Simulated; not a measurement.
# Sr2Cu2O4, PBE +U: a self-consistent calculation at fixed positions

Program: an electronic-structure code (development build), plane waves with its own PAW datasets. The cell matches entry 2002258 of the Crystallography Open Database, at 0.967 times its volume per atom.

## Input

Lengths are in Å, energies in eV and positions fractional. Keys for the starting density, mixing and convergence are left out.

```yaml
crystal:
  lattice:
    - [1.76253996, 8.07159253, 0.0]
    - [1.76253996, -8.07159253, 0.0]
    - [0.0, 0.0, -3.87709351]
  atoms:
    - { symbol: Sr, position: [0.3314, 0.6686, 0.75] }
    - { symbol: Sr, position: [0.6686, 0.3314, 0.25] }
    - { symbol: Cu, position: [0.061, 0.939, 0.75], spin: 0.7 }
    - { symbol: Cu, position: [0.939, 0.061, 0.25], spin: -0.7 }
    - { symbol: O, position: [0.945, 0.055, 0.75] }
    - { symbol: O, position: [0.055, 0.945, 0.25] }
    - { symbol: O, position: [0.178, 0.822, 0.75] }
    - { symbol: O, position: [0.822, 0.178, 0.25] }
  symmetry: { detect: false, time_reversal: true }
kpoints:
  mp_grid: { grid: [5, 5, 5], shift: [0.5, 0.5, 0.0] }
magnetization:
  spin_polarized: true
scf:
  occupations: { method: fermi_dirac, width: 0.01 }
hamiltonian:
  pseudopotentials: { kind: paw }
  xc: pbe
  hubbard:
    projectors: all-electron-ortho-atomic
    sites: [{ species: Cu, l: d, u_eff: 6.12 }]
basis:
  ecutwfc: 420
```

## Result

- Free energy: -22609.5335 eV per cell, -2826.1917 eV per atom (its zero depends on the PAW datasets)
- Energy extrapolated to zero smearing: -22609.5335 eV per cell
- Valence electrons: 82
- k-points at the start of the run: 63
- Spin: collinear
- Total spin moment of the cell: about -0.4 μB

Electrons near each atom are the smooth valence density's integral over a sphere (radii in Å: Sr 1.40, Cu 1.40, O 0.95). The spheres may overlap, only waves up to 11 Å⁻¹ are summed, and the values aren't ionic charges. The spin moments are the program's own, from other spheres that don't overlap.

| Atom | Electrons | Spin moment, μB |
|---|---|---|
| Sr 1 | 8.17 | 0.00 |
| Sr 2 | 8.17 | 0.00 |
| Cu 3 | 19.42 | -0.12 |
| Cu 4 | 19.42 | -0.12 |
| O 5 | 5.67 | -0.05 |
| O 6 | 5.67 | -0.05 |
| O 7 | 5.65 | -0.02 |
| O 8 | 5.65 | -0.02 |

Long-wave Fourier components of the smooth valence density, as its integral over the cell times exp(-iG·r), in electrons:

| h k l | d, Å | Re | Im |
|---|---|---|---|
| 1 -1 0 | 8.072 | 18.8 | 0.00 |
| 2 -2 0 | 4.036 | -5.06 | 0.00 |
| 1 -1 1 | 3.495 | 13.5 | 0.00 |
| 1 -1 -1 | 3.495 | -13.5 | 0.00 |
| 0 1 0 | 3.444 | 36.5 | 0.00 |
| 1 0 0 | 3.444 | 36.5 | 0.00 |
| 1 -2 0 | 2.949 | 16.6 | 0.00 |
| 2 -1 0 | 2.949 | 16.6 | 0.00 |
| 2 -2 1 | 2.796 | 18.8 | 0.00 |
| 2 -2 -1 | 2.796 | -18.8 | 0.00 |
| 3 -3 0 | 2.691 | -6.58 | 0.00 |
| 0 1 1 | 2.575 | -21.3 | 0.00 |
| 0 1 -1 | 2.575 | 21.3 | 0.00 |
| 1 0 1 | 2.575 | 21.3 | 0.00 |

This state isn't known to be the ground state.
